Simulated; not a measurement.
# Ru9Tm3B6, PBE: a self-consistent calculation at fixed positions

Program: an electronic-structure code (development build), plane waves with its own PAW datasets. The cell is a slab in vacuum. It was generated, and needn't be a real material.

## Input

Lengths are in Å, energies in eV and positions fractional. Keys for the starting density, mixing and convergence are left out.

```yaml
crystal:
  lattice:
    - [6.205096, 0.0, 0.0]
    - [0.932027, 6.137822, 0.0]
    - [0.0, 0.0, 16.772992]
  atoms:
    - { symbol: Ru, position: [0.4268, 0.567346, 0.041111] }
    - { symbol: Ru, position: [0.145326, 0.831505, 0.146737] }
    - { symbol: Ru, position: [0.876482, 0.108726, 0.265668] }
    - { symbol: Ru, position: [0.280559, 0.213342, 0.092673] }
    - { symbol: Ru, position: [0.007759, 0.470258, 0.203639] }
    - { symbol: Ru, position: [0.747245, 0.737336, 0.326977] }
    - { symbol: Ru, position: [0.780366, 0.714471, 0.087372] }
    - { symbol: Ru, position: [0.510294, 0.971741, 0.211854] }
    - { symbol: Ru, position: [0.247145, 0.249021, 0.330812] }
    - { symbol: Tm, position: [0.790024, 0.185955, 0.093476] }
    - { symbol: Tm, position: [0.520338, 0.476337, 0.209802] }
    - { symbol: Tm, position: [0.238934, 0.757894, 0.332393] }
    - { symbol: B, position: [0.130235, 0.531729, 0.092779] }
    - { symbol: B, position: [0.853279, 0.823638, 0.211538] }
    - { symbol: B, position: [0.586377, 0.072403, 0.328645] }
    - { symbol: B, position: [0.449754, 0.86707, 0.086171] }
    - { symbol: B, position: [0.200807, 0.157525, 0.204617] }
    - { symbol: B, position: [0.909214, 0.402458, 0.330505] }
kpoints:
  mp_grid: { grid: [3, 3, 1], shift: [0.0, 0.0, 0.0] }
magnetization:
  spin_polarized: false
scf:
  occupations: { method: fermi_dirac }
  lower_state_search: "off"
hamiltonian:
  pseudopotentials: { kind: paw }
  xc: pbe
basis:
  ecutwfc: 420
```

## Result

- Free energy: -92573.0701 eV per cell, -5142.9483 eV per atom (its zero depends on the PAW datasets)
- Energy extrapolated to zero smearing: -92572.2829 eV per cell
- Valence electrons: 231
- k-points at the start of the run: 5
- Spin: not polarised

Electrons near each atom are the smooth valence density's integral over a sphere (radii in Å: Ru 1.40, Tm 1.40, B 1.15). The spheres may overlap, only waves up to 11 Å⁻¹ are summed, and the values aren't ionic charges.

| Atom | Electrons |
|---|---|
| Ru 1 | 15.29 |
| Ru 2 | 15.57 |
| Ru 3 | 15.60 |
| Ru 4 | 15.50 |
| Ru 5 | 15.58 |
| Ru 6 | 15.31 |
| Ru 7 | 15.27 |
| Ru 8 | 15.60 |
| Ru 9 | 15.20 |
| Tm 10 | 20.94 |
| Tm 11 | 21.00 |
| Tm 12 | 20.87 |
| B 13 | 3.28 |
| B 14 | 3.31 |
| B 15 | 2.85 |
| B 16 | 3.08 |
| B 17 | 3.31 |
| B 18 | 2.77 |

Long-wave Fourier components of the smooth valence density, as its integral over the cell times exp(-iG·r), in electrons:

| h k l | d, Å | Re | Im |
|---|---|---|---|
| 0 0 1 | 16.773 | 59.9 | -175 |
| 0 0 2 | 8.386 | -62.0 | -50.9 |
| 0 1 0 | 6.138 | -5.26 | 7.44 |
| 1 0 0 | 6.135 | -6.23 | -5.49 |
| 0 1 1 | 5.764 | -2.78 | -9.06 |
| 0 1 -1 | 5.764 | -13.7 | -8.75 |
| 1 0 1 | 5.761 | -12.9 | 10.8 |
| 1 0 -1 | 5.761 | -4.49 | 9.68 |
| 0 0 3 | 5.591 | 8.45 | -13.0 |
| 0 1 2 | 4.953 | -21.0 | 2.45 |
| 0 1 -2 | 4.953 | 10.5 | -7.19 |
| 1 0 2 | 4.951 | 11.4 | 6.21 |
| 1 0 -2 | 4.951 | -20.8 | -2.69 |
| 1 1 0 | 4.707 | 12.3 | 1.45 |

This state isn't known to be the ground state.
